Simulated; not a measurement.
# Rb2Ga13Au, PBE: a self-consistent calculation at fixed positions

Program: an electronic-structure code (development build), plane waves with its own PAW datasets. The cell is a crystal's, with a point defect. It was generated, and needn't be a real material.

## Input

Lengths are in Å, energies in eV and positions fractional. Keys for the starting density, mixing and convergence are left out.

```yaml
crystal:
  lattice:
    - [6.803954, -0.03059, -0.016385]
    - [-3.428468, 5.617438, -0.020673]
    - [-3.434439, 1.8346, 9.5748]
  atoms:
    - { symbol: Rb, position: [0.199848, 0.807986, 0.589813] }
    - { symbol: Rb, position: [0.793537, 0.185082, 0.415503] }
    - { symbol: Ga, position: [0.160531, 0.817278, 0.946469] }
    - { symbol: Ga, position: [0.188372, 0.416561, 0.938767] }
    - { symbol: Ga, position: [0.573766, 0.798394, 0.958031] }
    - { symbol: Ga, position: [0.816774, 0.187536, 0.067248] }
    - { symbol: Ga, position: [0.437525, 0.188848, 0.055354] }
    - { symbol: Au, position: [0.813157, 0.59198, 0.061033] }
    - { symbol: Ga, position: [0.467878, 0.531731, 0.381459] }
    - { symbol: Ga, position: [0.553926, 0.471526, 0.631724] }
    - { symbol: Ga, position: [0.240328, 0.806179, 0.231968] }
    - { symbol: Ga, position: [0.226272, 0.217362, 0.231556] }
    - { symbol: Ga, position: [0.786317, 0.762413, 0.225673] }
    - { symbol: Ga, position: [0.78041, 0.193349, 0.765839] }
    - { symbol: Ga, position: [0.197569, 0.212744, 0.776596] }
    - { symbol: Ga, position: [0.802633, 0.826163, 0.76203] }
kpoints:
  mp_grid: { grid: [3, 3, 2], shift: [0.5, 0.5, 0.0] }
magnetization:
  spin_polarized: false
scf:
  occupations: { method: fermi_dirac }
  lower_state_search: "off"
hamiltonian:
  pseudopotentials: { kind: paw }
  xc: pbe
basis:
  ecutwfc: 420
```

## Result

- Free energy: -68864.5553 eV per cell, -4304.0347 eV per atom (its zero depends on the PAW datasets)
- Energy extrapolated to zero smearing: -68864.4860 eV per cell
- Valence electrons: 206
- k-points at the start of the run: 10
- Spin: not polarised

Electrons near each atom are the smooth valence density's integral over a sphere (radii in Å: Rb 1.40, Ga 1.40, Au 1.40). The spheres may overlap, only waves up to 11 Å⁻¹ are summed, and the values aren't ionic charges.

| Atom | Electrons |
|---|---|
| Rb 1 | 7.49 |
| Rb 2 | 7.48 |
| Ga 3 | 12.20 |
| Ga 4 | 12.16 |
| Ga 5 | 12.21 |
| Ga 6 | 12.12 |
| Ga 7 | 12.25 |
| Au 8 | 18.14 |
| Ga 9 | 12.05 |
| Ga 10 | 11.99 |
| Ga 11 | 11.96 |
| Ga 12 | 11.96 |
| Ga 13 | 12.11 |
| Ga 14 | 12.03 |
| Ga 15 | 12.12 |
| Ga 16 | 12.13 |

Long-wave Fourier components of the smooth valence density, as its integral over the cell times exp(-iG·r), in electrons:

| h k l | d, Å | Re | Im |
|---|---|---|---|
| 0 0 1 | 9.576 | 52.6 | -3.07 |
| 1 -1 -1 | 5.721 | 5.54 | -7.00 |
| 1 0 0 | 5.667 | -2.99 | 7.28 |
| 0 1 0 | 5.509 | -5.09 | 2.92 |
| 1 -1 0 | 5.412 | 27.3 | -5.43 |
| 1 0 -1 | 5.389 | 20.2 | -1.26 |
| 0 1 1 | 5.201 | 17.6 | 7.29 |
| 0 0 2 | 4.788 | -5.61 | -7.03 |
| 1 -1 -2 | 4.528 | 6.18 | -6.96 |
| 1 0 1 | 4.488 | 7.03 | 7.56 |
| 0 1 -1 | 4.439 | -2.24 | -1.56 |
| 1 0 -2 | 4.098 | -30.7 | 2.12 |
| 1 -1 1 | 4.098 | -22.5 | -2.60 |
| 0 1 2 | 3.991 | -21.5 | 6.31 |

This state isn't known to be the ground state.
